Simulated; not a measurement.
# K2SiF6, r2SCAN: a self-consistent calculation at fixed positions

Program: an electronic-structure code (development build), plane waves with its own PAW datasets. The cell is a slab in vacuum. It was generated, and needn't be a real material.

## Input

Lengths are in Å, energies in eV and positions fractional. Keys for the starting density, mixing and convergence are left out.

```yaml
crystal:
  lattice:
    - [5.41887, 0.0, 0.0]
    - [2.628137, -4.917476, 0.0]
    - [0.0, 0.0, 19.29882808]
  atoms:
    - { symbol: K, position: [0.489028, 0.498797, 0.55955875] }
    - { symbol: K, position: [0.818608, 0.838303, 0.44044125] }
    - { symbol: Si, position: [0.154192, 0.166841, 0.49962219] }
    - { symbol: F, position: [0.311672, 0.291878, 0.44681983] }
    - { symbol: F, position: [0.421032, 0.030002, 0.55097347] }
    - { symbol: F, position: [0.024675, 0.034296, 0.54970468] }
    - { symbol: F, position: [0.888604, 0.300217, 0.45538962] }
    - { symbol: F, position: [0.004636, 0.436022, 0.54811687] }
    - { symbol: F, position: [0.291964, 0.891362, 0.45633938] }
kpoints:
  mp_grid: { grid: [4, 4, 1], shift: [0.0, 0.5, 0.0] }
magnetization:
  spin_polarized: false
scf:
  occupations: { method: fermi_dirac }
  lower_state_search: "off"
hamiltonian:
  pseudopotentials: { kind: paw }
  xc: r2scan
efield:
  axis: 3
  dipole_correction: true
basis:
  ecutwfc: 500
```

## Result

- Free energy: -8593.9354 eV per cell, -954.8817 eV per atom (its zero depends on the PAW datasets)
- Energy extrapolated to zero smearing: -8593.9354 eV per cell
- Valence electrons: 64
- k-points at the start of the run: 8
- Spin: not polarised

Electrons near each atom are the smooth valence density's integral over a sphere (radii in Å: K 1.40, Si 1.40, F 0.96). The spheres may overlap, only waves up to 11 Å⁻¹ are summed, and the values aren't ionic charges.

| Atom | Electrons |
|---|---|
| K 1 | 7.82 |
| K 2 | 7.82 |
| Si 3 | 10.93 |
| F 4 | 6.85 |
| F 5 | 6.89 |
| F 6 | 6.93 |
| F 7 | 6.95 |
| F 8 | 6.89 |
| F 9 | 6.91 |

Long-wave Fourier components of the smooth valence density, as its integral over the cell times exp(-iG·r), in electrons:

| h k l | d, Å | Re | Im |
|---|---|---|---|
| 0 0 1 | 19.299 | -60.2 | 0.32 |
| 0 0 2 | 9.649 | 49.6 | -0.55 |
| 0 0 3 | 6.433 | -34.1 | 0.63 |
| 0 1 0 | 4.918 | 5.96 | -9.62 |
| 0 0 4 | 4.825 | 16.6 | -0.52 |
| 1 0 0 | 4.779 | 5.24 | -8.39 |
| 0 1 1 | 4.765 | -4.74 | 7.45 |
| 0 1 -1 | 4.765 | -6.74 | 11.0 |
| 1 1 0 | 4.713 | -4.13 | -10.3 |
| 1 0 1 | 4.639 | -3.97 | 6.65 |
| 1 0 -1 | 4.639 | -6.33 | 9.50 |
| 1 1 1 | 4.578 | 5.79 | 12.2 |
| 1 1 -1 | 4.578 | 2.02 | 7.93 |
| 0 1 2 | 4.381 | 3.37 | -4.98 |

This state isn't known to be the ground state.
